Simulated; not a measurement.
# IrMn3N, PBE +U: a self-consistent calculation at fixed positions

Program: an electronic-structure code (development build), plane waves with its own PAW datasets. The cell is a slab in vacuum. It was generated, and needn't be a real material.

## Input

Lengths are in Å, energies in eV and positions fractional. Keys for the starting density, mixing and convergence are left out.

```yaml
crystal:
  lattice:
    - [3.957735, 0.0, 0.0]
    - [-0.059328, 3.939517, 0.0]
    - [0.0, 0.0, 14.939977]
  atoms:
    - { symbol: Ir, position: [0.004232, 0.977926, 0.204294], spin: 1.0 }
    - { symbol: Mn, position: [0.49756, 0.009683, 0.056031], spin: 4.5 }
    - { symbol: Mn, position: [0.501419, 0.451352, 0.18062], spin: 4.5 }
    - { symbol: Mn, position: [0.036431, 0.488074, 0.061649], spin: 4.5 }
    - { symbol: "N", position: [0.529957, 0.486899, 0.062788], spin: 0.0 }
kpoints:
  mp_grid: { grid: [5, 5, 1], shift: [0.5, 0.5, 0.0] }
magnetization:
  spin_polarized: true
scf:
  occupations: { method: cold, width: 0.0607 }
hamiltonian:
  pseudopotentials: { kind: paw }
  xc: pbe
  hubbard:
    projectors: atomic
    sites:
      - { species: Ir, l: d, u_eff: 2.78 }
      - { species: Mn, l: d, u_eff: 5.08 }
basis:
  ecutwfc: 420
```

## Result

- Free energy: -24004.3234 eV per cell, -4800.8647 eV per atom (its zero depends on the PAW datasets)
- Energy extrapolated to zero smearing: -24004.3232 eV per cell
- Valence electrons: 67
- k-points at the start of the run: 13
- Spin: collinear
- Total spin moment of the cell: about 4.7 μB

Electrons near each atom are the smooth valence density's integral over a sphere (radii in Å: Ir 1.40, Mn 1.40, N 1.02). The spheres may overlap, only waves up to 11 Å⁻¹ are summed, and the values aren't ionic charges. The spin moments are the program's own, from other spheres that don't overlap.

| Atom | Electrons | Spin moment, μB |
|---|---|---|
| Ir 1 | 15.85 | 0.04 |
| Mn 2 | 14.54 | 3.58 |
| Mn 3 | 14.70 | 3.41 |
| Mn 4 | 14.56 | -3.58 |
| N 5 | 5.24 | -0.05 |

Long-wave Fourier components of the smooth valence density, as its integral over the cell times exp(-iG·r), in electrons:

| h k l | d, Å | Re | Im |
|---|---|---|---|
| 0 0 1 | 14.940 | 42.9 | -41.9 |
| 0 0 2 | 7.470 | 1.82 | -41.3 |
| 0 0 3 | 4.980 | -10.1 | -14.7 |
| 1 0 0 | 3.957 | -3.66 | -2.36 |
| 0 1 0 | 3.939 | -3.01 | -3.80 |
| 1 0 1 | 3.825 | -6.52 | -1.91 |
| 1 0 -1 | 3.825 | -4.49 | -2.06 |
| 0 1 1 | 3.809 | -7.09 | -2.42 |
| 0 1 -1 | 3.809 | -2.53 | -3.17 |
| 0 0 4 | 3.735 | 4.78 | -4.50 |
| 1 0 2 | 3.497 | -7.32 | 3.28 |
| 1 0 -2 | 3.497 | -4.35 | -5.76 |
| 0 1 2 | 3.485 | -7.83 | 4.69 |
| 0 1 -2 | 3.485 | -1.89 | -5.69 |

This state isn't known to be the ground state.
